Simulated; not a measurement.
# Cd2F4Sn2Co4Nb2, r2SCAN: a self-consistent calculation at fixed positions

Program: an electronic-structure code (development build), plane waves with its own PAW datasets. The cell is a stack of two films. It was generated, and needn't be a real material.

## Input

Lengths are in Å, energies in eV and positions fractional. Keys for the starting density, mixing and convergence are left out.

```yaml
crystal:
  lattice:
    - [4.250668, 0.063129, -0.049671]
    - [2.180006, 3.641675, -0.029081]
    - [-0.171367, -0.016913, 14.617393]
  atoms:
    - { symbol: Cd, position: [0.097308, 0.059053, 0.101271] }
    - { symbol: Cd, position: [0.437112, 0.403269, 0.292254] }
    - { symbol: F, position: [0.452033, 0.391348, 0.145264] }
    - { symbol: F, position: [0.75193, 0.744522, 0.346249] }
    - { symbol: F, position: [0.773309, 0.717571, 0.048006] }
    - { symbol: F, position: [0.108359, 0.065177, 0.246364] }
    - { symbol: Sn, position: [0.660966, 0.188143, 0.604486] }
    - { symbol: Sn, position: [0.960451, 0.560302, 0.885259] }
    - { symbol: Co, position: [0.298615, 0.888754, 0.533154] }
    - { symbol: Co, position: [0.631798, 0.207739, 0.813356] }
    - { symbol: Co, position: [0.957211, 0.527504, 0.674573] }
    - { symbol: Co, position: [0.280495, 0.885377, 0.956575] }
    - { symbol: Nb, position: [0.956085, 0.542028, 0.463668] }
    - { symbol: Nb, position: [0.300196, 0.865245, 0.743664] }
kpoints:
  mp_grid: { grid: [5, 5, 2], shift: [0.5, 0.5, 0.0] }
magnetization:
  spin_polarized: false
scf:
  occupations: { method: methfessel_paxton, width: 0.0139 }
  lower_state_search: "off"
hamiltonian:
  pseudopotentials: { kind: paw }
  xc: r2scan
basis:
  ecutwfc: 500
```

## Result

- Free energy: -61502.9465 eV per cell, -4393.0676 eV per atom (its zero depends on the PAW datasets)
- Energy extrapolated to zero smearing: -61502.9464 eV per cell
- Valence electrons: 190
- k-points at the start of the run: 26
- Spin: not polarised

Electrons near each atom are the smooth valence density's integral over a sphere (radii in Å: Cd 1.40, F 0.96, Sn 1.40, Co 1.39, Nb 1.40). The spheres may overlap, only waves up to 11 Å⁻¹ are summed, and the values aren't ionic charges.

| Atom | Electrons |
|---|---|
| Cd 1 | 18.71 |
| Cd 2 | 18.52 |
| F 3 | 6.71 |
| F 4 | 6.78 |
| F 5 | 6.67 |
| F 6 | 6.72 |
| Sn 7 | 12.49 |
| Sn 8 | 12.41 |
| Co 9 | 16.82 |
| Co 10 | 16.77 |
| Co 11 | 16.84 |
| Co 12 | 16.62 |
| Nb 13 | 11.33 |
| Nb 14 | 11.29 |

Long-wave Fourier components of the smooth valence density, as its integral over the cell times exp(-iG·r), in electrons:

| h k l | d, Å | Re | Im |
|---|---|---|---|
| 0 0 1 | 14.614 | 3.00 | 14.6 |
| 0 0 2 | 7.307 | -4.20 | -8.03 |
| 0 0 3 | 4.872 | 0.79 | 8.50 |
| 1 1 0 | 3.710 | 8.82 | -13.2 |
| 0 0 4 | 3.654 | -0.13 | -20.9 |
| 1 1 -1 | 3.615 | 10.2 | 1.59 |
| 1 0 0 | 3.614 | 4.86 | -16.2 |
| 0 1 0 | 3.609 | 4.58 | 1.43 |
| 1 1 1 | 3.578 | 12.1 | -20.0 |
| 1 0 -1 | 3.524 | 19.8 | -14.4 |
| 0 1 -1 | 3.505 | 22.3 | -3.21 |
| 0 1 1 | 3.502 | 8.87 | 0.50 |
| 1 0 1 | 3.493 | -7.49 | -2.35 |
| 1 1 -2 | 3.337 | 8.34 | -21.1 |

This state isn't known to be the ground state.
